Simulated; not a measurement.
# FeBr2, BLYP: a self-consistent calculation at fixed positions

Program: an electronic-structure code (development build), plane waves with its own PAW datasets. The cell is strained, with displaced atoms. It was generated, and needn't be a real material.

## Input

Lengths are in Å, energies in eV and positions fractional. Keys for the starting density, mixing and convergence are left out.

```yaml
crystal:
  lattice:
    - [3.720171, 0.012995, 0.016421]
    - [-1.848831, 3.18561, -0.078186]
    - [0.02709, -0.133301, 6.021083]
  atoms:
    - { symbol: Fe, position: [0.955217, 0.002976, 0.040243] }
    - { symbol: Br, position: [0.325878, 0.641067, 0.188108] }
    - { symbol: Br, position: [0.695282, 0.420348, 0.719173] }
kpoints:
  mp_grid: { grid: [6, 6, 3], shift: [0.5, 0.0, 0.0] }
magnetization:
  spin_polarized: false
scf:
  occupations: { method: fermi_dirac }
  lower_state_search: "off"
hamiltonian:
  pseudopotentials: { kind: paw }
  xc: blyp
basis:
  ecutwfc: 420
```

## Result

- Free energy: -10077.2774 eV per cell, -3359.0925 eV per atom (its zero depends on the PAW datasets)
- Energy extrapolated to zero smearing: -10077.2142 eV per cell
- Valence electrons: 30
- k-points at the start of the run: 54
- Spin: not polarised

Electrons near each atom are the smooth valence density's integral over a sphere (radii in Å: Fe 1.40, Br 1.40). The spheres may overlap, only waves up to 11 Å⁻¹ are summed, and the values aren't ionic charges.

| Atom | Electrons |
|---|---|
| Fe 1 | 15.74 |
| Br 2 | 6.36 |
| Br 3 | 6.01 |

Long-wave Fourier components of the smooth valence density, as the integral over the cell of the density times exp(-iG·r), in electrons:

| h k l | d, Å | Re | Im |
|---|---|---|---|
| 0 0 1 | 6.016 | 15.0 | -3.19 |
| 1 0 0 | 3.224 | 8.89 | 3.48 |
| 1 -1 0 | 3.203 | 9.55 | 3.28 |
| 0 1 0 | 3.190 | 7.04 | 0.72 |
| 0 0 2 | 3.008 | 5.27 | -8.69 |
| 0 1 -1 | 2.871 | 7.54 | 4.39 |
| 1 -1 1 | 2.863 | 15.5 | 2.42 |
| 1 0 -1 | 2.859 | 13.8 | 4.18 |
| 1 0 1 | 2.825 | 6.37 | -0.76 |
| 1 -1 -1 | 2.793 | 4.51 | 6.60 |
| 0 1 1 | 2.768 | 13.2 | -2.74 |
| 0 1 -2 | 2.238 | 9.42 | 3.32 |
| 1 -1 2 | 2.227 | 10.0 | -1.20 |
| 1 0 -2 | 2.215 | 7.68 | 5.78 |

This state isn't known to be the ground state. Spin polarisation was switched off, and a magnetic state may lie much lower.
